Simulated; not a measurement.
# Cs2Ga14, r2SCAN: a self-consistent calculation at fixed positions

Program: an electronic-structure code (development build), plane waves with its own PAW datasets. The cell is a known structure type with other elements put in, then strained and with its atoms displaced. It was generated, and needn't be a real material.

## Input

Lengths are in Å, energies in eV and positions fractional. Keys for the starting density, mixing and convergence are left out.

```yaml
crystal:
  lattice:
    - [6.648011, -0.157223, 0.023304]
    - [-3.460165, 5.882251, -0.059053]
    - [-3.335781, 1.934213, 9.228162]
  atoms:
    - { symbol: Cs, position: [0.207231, 0.851974, 0.60565] }
    - { symbol: Cs, position: [0.784481, 0.172974, 0.410692] }
    - { symbol: Ga, position: [0.199536, 0.844989, 0.943106] }
    - { symbol: Ga, position: [0.191561, 0.407691, 0.937066] }
    - { symbol: Ga, position: [0.555522, 0.800699, 0.932026] }
    - { symbol: Ga, position: [0.808971, 0.165103, 0.037069] }
    - { symbol: Ga, position: [0.419467, 0.189269, 0.059822] }
    - { symbol: Ga, position: [0.843258, 0.62339, 0.063315] }
    - { symbol: Ga, position: [0.429379, 0.534498, 0.362346] }
    - { symbol: Ga, position: [0.567957, 0.482637, 0.635749] }
    - { symbol: Ga, position: [0.214818, 0.762587, 0.255028] }
    - { symbol: Ga, position: [0.209664, 0.235379, 0.201925] }
    - { symbol: Ga, position: [0.811772, 0.776634, 0.25304] }
    - { symbol: Ga, position: [0.777218, 0.239008, 0.759367] }
    - { symbol: Ga, position: [0.174078, 0.215311, 0.749974] }
    - { symbol: Ga, position: [0.799484, 0.870962, 0.736371] }
kpoints:
  mp_grid: { grid: [3, 3, 2], shift: [0.0, 0.0, 0.0] }
magnetization:
  spin_polarized: false
scf:
  occupations: { method: fermi_dirac }
  lower_state_search: "off"
hamiltonian:
  pseudopotentials: { kind: paw }
  xc: r2scan
basis:
  ecutwfc: 500
```

## Result

- Free energy: -64436.2458 eV per cell, -4027.2654 eV per atom (its zero depends on the PAW datasets)
- Energy extrapolated to zero smearing: -64436.2110 eV per cell
- Valence electrons: 200
- k-points at the start of the run: 10
- Spin: not polarised

Electrons near each atom are the smooth valence density's integral over a sphere (radii in Å: Cs 1.40, Ga 1.40). The spheres may overlap, only waves up to 11 Å⁻¹ are summed, and the values aren't ionic charges.

| Atom | Electrons |
|---|---|
| Cs 1 | 6.74 |
| Cs 2 | 6.74 |
| Ga 3 | 12.12 |
| Ga 4 | 12.33 |
| Ga 5 | 12.21 |
| Ga 6 | 12.15 |
| Ga 7 | 12.19 |
| Ga 8 | 12.15 |
| Ga 9 | 12.15 |
| Ga 10 | 12.04 |
| Ga 11 | 12.04 |
| Ga 12 | 12.16 |
| Ga 13 | 12.00 |
| Ga 14 | 12.13 |
| Ga 15 | 12.17 |
| Ga 16 | 12.14 |

Long-wave Fourier components of the smooth valence density, as its integral over the cell times exp(-iG·r), in electrons:

| h k l | d, Å | Re | Im |
|---|---|---|---|
| 0 0 1 | 9.255 | 43.1 | 3.11 |
| 1 -1 -1 | 5.740 | 1.14 | 1.42 |
| 0 1 0 | 5.694 | 1.43 | -0.74 |
| 1 0 0 | 5.534 | -0.11 | -2.74 |
| 1 -1 0 | 5.445 | 24.5 | 6.80 |
| 0 1 1 | 5.319 | 26.0 | 3.73 |
| 1 0 -1 | 5.238 | 22.7 | -6.21 |
| 0 0 2 | 4.627 | -14.6 | -3.11 |
| 0 1 -1 | 4.486 | -2.78 | -12.1 |
| 1 -1 -2 | 4.457 | 7.95 | 6.98 |
| 1 0 1 | 4.377 | -3.80 | -5.74 |
| 1 -1 1 | 4.067 | -23.1 | -0.93 |
| 0 1 2 | 3.978 | -20.9 | -2.81 |
| 1 0 -2 | 3.965 | -28.2 | 2.11 |

This state isn't known to be the ground state.
